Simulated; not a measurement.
# Ni5Nd, PBE: a self-consistent calculation at fixed positions

Program: an electronic-structure code (development build), plane waves with its own PAW datasets. The cell matches entry 1538619 of the Crystallography Open Database, at 1.011 times its volume per atom.

## Input

Lengths are in Å, energies in eV and positions fractional. Keys for the starting density, mixing and convergence are left out.

```yaml
crystal:
  lattice:
    - [4.97799972, 0.0, 0.0]
    - [-2.48899986, 4.31107823, 0.0]
    - [0.0, 0.0, 4.04462477]
  atoms:
    - { symbol: Ni, position: [0.3333, 0.6667, 0.0], spin: 2.0 }
    - { symbol: Ni, position: [0.6666, 0.3333, 0.0], spin: -2.0 }
    - { symbol: Ni, position: [0.5, 0.0, 0.5], spin: 2.0 }
    - { symbol: Ni, position: [0.5, 0.5, 0.5], spin: -2.0 }
    - { symbol: Ni, position: [0.0, 0.5, 0.5], spin: 2.0 }
    - { symbol: Nd, position: [0.0, 0.0, 0.0], spin: -3.0 }
kpoints:
  mp_grid: { grid: [4, 4, 5], shift: [0.0, 0.0, 0.5] }
magnetization:
  spin_polarized: true
scf:
  occupations: { method: fermi_dirac, width: 0.0665 }
hamiltonian:
  pseudopotentials: { kind: paw }
  xc: pbe
basis:
  ecutwfc: 420
```

## Result

- Free energy: -36531.1841 eV per cell, -6088.5307 eV per atom (its zero depends on the PAW datasets)
- Energy extrapolated to zero smearing: -36531.1285 eV per cell
- Valence electrons: 104
- k-points at the start of the run: 42 (the crystal's symmetry wasn't imposed)
- Spin: collinear
- Total spin moment of the cell: about -1.3 μB

Electrons near each atom are the smooth valence density's integral over a sphere (radii in Å: Ni 1.38, Nd 1.40). The spheres may overlap, only waves up to 11 Å⁻¹ are summed, and the values aren't ionic charges. The spin moments are the program's own, from other spheres that don't overlap.

| Atom | Electrons | Spin moment, μB |
|---|---|---|
| Ni 1 | 17.78 | 0.39 |
| Ni 2 | 17.78 | 0.39 |
| Ni 3 | 17.86 | 0.46 |
| Ni 4 | 17.86 | 0.46 |
| Ni 5 | 17.86 | 0.46 |
| Nd 6 | 11.57 | -3.10 |

Long-wave Fourier components of the smooth valence density, as its integral over the cell times exp(-iG·r), in electrons:

| h k l | d, Å | Re | Im |
|---|---|---|---|
| 0 1 0 | 4.311 | -21.8 | 0.00 |
| 1 0 0 | 4.311 | -21.8 | 0.00 |
| 1 -1 0 | 4.311 | -21.8 | 0.00 |
| 0 0 1 | 4.045 | -6.32 | 0.00 |
| 0 1 1 | 2.950 | 6.42 | 0.00 |
| 0 1 -1 | 2.950 | 6.42 | 0.00 |
| 1 0 1 | 2.950 | 6.41 | 0.00 |
| 1 0 -1 | 2.950 | 6.41 | 0.00 |
| 1 -1 1 | 2.950 | 6.41 | 0.00 |
| 1 -1 -1 | 2.950 | 6.41 | 0.00 |
| 1 1 0 | 2.489 | 17.2 | 0.01 |
| 1 -2 0 | 2.489 | 17.2 | 0.01 |
| 2 -1 0 | 2.489 | 17.2 | 0.02 |
| 0 2 0 | 2.155 | 25.9 | 0.00 |

This state isn't known to be the ground state. An open f shell has many self-consistent states, and a run often ends in a higher one.
